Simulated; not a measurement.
# Ag3Bi3S6, PBE: a self-consistent calculation at fixed positions

Program: an electronic-structure code (development build), plane waves with its own PAW datasets. The cell matches entry 9011024 of the Crystallography Open Database, at 1.045 times its volume per atom.

## Input

Lengths are in Å, energies in eV and positions fractional. Keys for the starting density, mixing and convergence are left out.

```yaml
crystal:
  lattice:
    - [2.064889, 3.57649, 0.0]
    - [-2.064889, 3.57649, 0.0]
    - [0.0, 0.0, 19.339945]
  atoms:
    - { symbol: Ag, position: [0.0, 0.0, 0.0] }
    - { symbol: Ag, position: [0.33333, 0.33334, 0.672] }
    - { symbol: Ag, position: [0.66667, 0.66666, 0.328] }
    - { symbol: Bi, position: [0.0, 0.0, 0.5] }
    - { symbol: Bi, position: [0.33333, 0.33334, 0.163] }
    - { symbol: Bi, position: [0.66667, 0.66666, 0.837] }
    - { symbol: S, position: [0.0, 0.0, 0.253] }
    - { symbol: S, position: [0.0, 0.0, 0.747] }
    - { symbol: S, position: [0.33333, 0.33334, 0.926] }
    - { symbol: S, position: [0.66667, 0.66666, 0.074] }
    - { symbol: S, position: [0.33333, 0.33334, 0.406] }
    - { symbol: S, position: [0.66667, 0.66666, 0.594] }
kpoints:
  mp_grid: { grid: [5, 5, 1], shift: [0.0, 0.0, 0.0] }
magnetization:
  spin_polarized: false
scf:
  occupations: { method: fermi_dirac }
  lower_state_search: "off"
hamiltonian:
  pseudopotentials: { kind: paw }
  xc: pbe
basis:
  ecutwfc: 420
```

## Result

- Free energy: -65375.9682 eV per cell, -5447.9973 eV per atom (its zero depends on the PAW datasets)
- Energy extrapolated to zero smearing: -65375.9604 eV per cell
- Valence electrons: 138
- k-points at the start of the run: 5
- Spin: not polarised

Electrons near each atom are the smooth valence density's integral over a sphere (radii in Å: Ag 1.40, Bi 1.40, S 1.32). The spheres may overlap, only waves up to 11 Å⁻¹ are summed, and the values aren't ionic charges.

| Atom | Electrons |
|---|---|
| Ag 1 | 17.90 |
| Ag 2 | 17.87 |
| Ag 3 | 17.87 |
| Bi 4 | 12.52 |
| Bi 5 | 12.55 |
| Bi 6 | 12.55 |
| S 7 | 5.19 |
| S 8 | 5.19 |
| S 9 | 5.20 |
| S 10 | 5.20 |
| S 11 | 5.15 |
| S 12 | 5.15 |

Long-wave Fourier components of the smooth valence density, as its integral over the cell times exp(-iG·r), in electrons:

| h k l | d, Å | Re | Im |
|---|---|---|---|
| 0 0 1 | 19.340 | 2.20 | 0.00 |
| 0 0 2 | 9.670 | -1.19 | 0.00 |
| 0 0 3 | 6.447 | 18.0 | 0.00 |
| 0 0 4 | 4.835 | 2.09 | 0.00 |
| 0 0 5 | 3.868 | -4.50 | 0.00 |
| 0 1 1 | 3.517 | 13.8 | 0.00 |
| 0 1 -1 | 3.517 | -0.89 | 0.00 |
| 1 1 1 | 3.517 | -0.89 | 0.00 |
| 1 1 -1 | 3.517 | 13.8 | 0.00 |
| 1 0 1 | 3.517 | 13.8 | 0.00 |
| 1 0 -1 | 3.517 | -0.89 | 0.00 |
| 0 1 2 | 3.354 | 0.96 | 0.00 |
| 0 1 -2 | 3.354 | 48.2 | 0.00 |
| 1 1 2 | 3.354 | 48.2 | 0.00 |

This state isn't known to be the ground state.
